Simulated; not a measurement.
# Ce2Si2O8, PBE: a self-consistent calculation at fixed positions

Program: an electronic-structure code (development build), plane waves with its own PAW datasets. The cell is strained, with displaced atoms. It was generated, and needn't be a real material.

## Input

Lengths are in Å, energies in eV and positions fractional. Keys for the starting density, mixing and convergence are left out.

```yaml
crystal:
  lattice:
    - [-3.443033, 3.471839, 2.99664]
    - [3.605358, -3.430854, 3.132886]
    - [3.430339, 3.41816, -2.95062]
  atoms:
    - { symbol: Ce, position: [0.877554, 0.118442, 0.749863] }
    - { symbol: Ce, position: [0.110698, 0.883503, 0.239028] }
    - { symbol: Si, position: [0.357042, 0.608705, 0.754829] }
    - { symbol: Si, position: [0.626509, 0.372446, 0.242248] }
    - { symbol: O, position: [0.286895, 0.208304, 0.072956] }
    - { symbol: O, position: [0.191088, 0.638076, 0.931323] }
    - { symbol: O, position: [0.637991, 0.230106, 0.42231] }
    - { symbol: O, position: [0.239879, 0.294957, 0.596144] }
    - { symbol: O, position: [0.707944, 0.783115, 0.901081] }
    - { symbol: O, position: [0.781247, 0.72818, 0.414094] }
    - { symbol: O, position: [0.398503, 0.801288, 0.599709] }
    - { symbol: O, position: [0.813197, 0.379047, 0.077361] }
kpoints:
  mp_grid: { grid: [4, 4, 4], shift: [0.0, 0.5, 0.5] }
magnetization:
  spin_polarized: false
scf:
  occupations: { method: fermi_dirac }
  lower_state_search: "off"
hamiltonian:
  pseudopotentials: { kind: paw }
  xc: pbe
basis:
  ecutwfc: 420
```

## Result

- Free energy: -18977.3908 eV per cell, -1581.4492 eV per atom (its zero depends on the PAW datasets)
- Energy extrapolated to zero smearing: -18977.3899 eV per cell
- Valence electrons: 80
- k-points at the start of the run: 32
- Spin: not polarised

Electrons near each atom are the smooth valence density's integral over a sphere (radii in Å: Ce 1.40, Si 1.40, O 0.95). The spheres may overlap, only waves up to 11 Å⁻¹ are summed, and the values aren't ionic charges.

| Atom | Electrons |
|---|---|
| Ce 1 | 9.43 |
| Ce 2 | 9.38 |
| Si 3 | 8.18 |
| Si 4 | 8.09 |
| O 5 | 5.90 |
| O 6 | 5.87 |
| O 7 | 5.94 |
| O 8 | 5.90 |
| O 9 | 5.87 |
| O 10 | 5.79 |
| O 11 | 5.86 |
| O 12 | 5.86 |

Long-wave Fourier components of the smooth valence density, as its integral over the cell times exp(-iG·r), in electrons:

| h k l | d, Å | Re | Im |
|---|---|---|---|
| 1 -1 0 | 4.930 | 2.22 | -0.25 |
| 0 0 1 | 4.910 | 1.38 | 1.48 |
| 0 1 0 | 4.741 | 3.43 | 0.12 |
| 1 0 0 | 4.608 | 3.36 | 1.00 |
| 0 1 -1 | 4.546 | -2.91 | 0.26 |
| 1 0 -1 | 4.501 | 5.27 | -0.22 |
| 1 -1 -1 | 3.514 | 21.1 | -1.05 |
| 1 -1 1 | 3.445 | -23.8 | -0.70 |
| 1 1 -1 | 3.061 | -0.38 | 0.35 |
| 0 1 1 | 2.845 | -6.13 | 0.87 |
| 1 -2 0 | 2.838 | 8.51 | 0.09 |
| 1 0 1 | 2.797 | 8.43 | -3.07 |
| 1 -2 1 | 2.777 | 1.03 | -0.05 |
| 2 -1 0 | 2.752 | 3.10 | -1.72 |

This state isn't known to be the ground state.
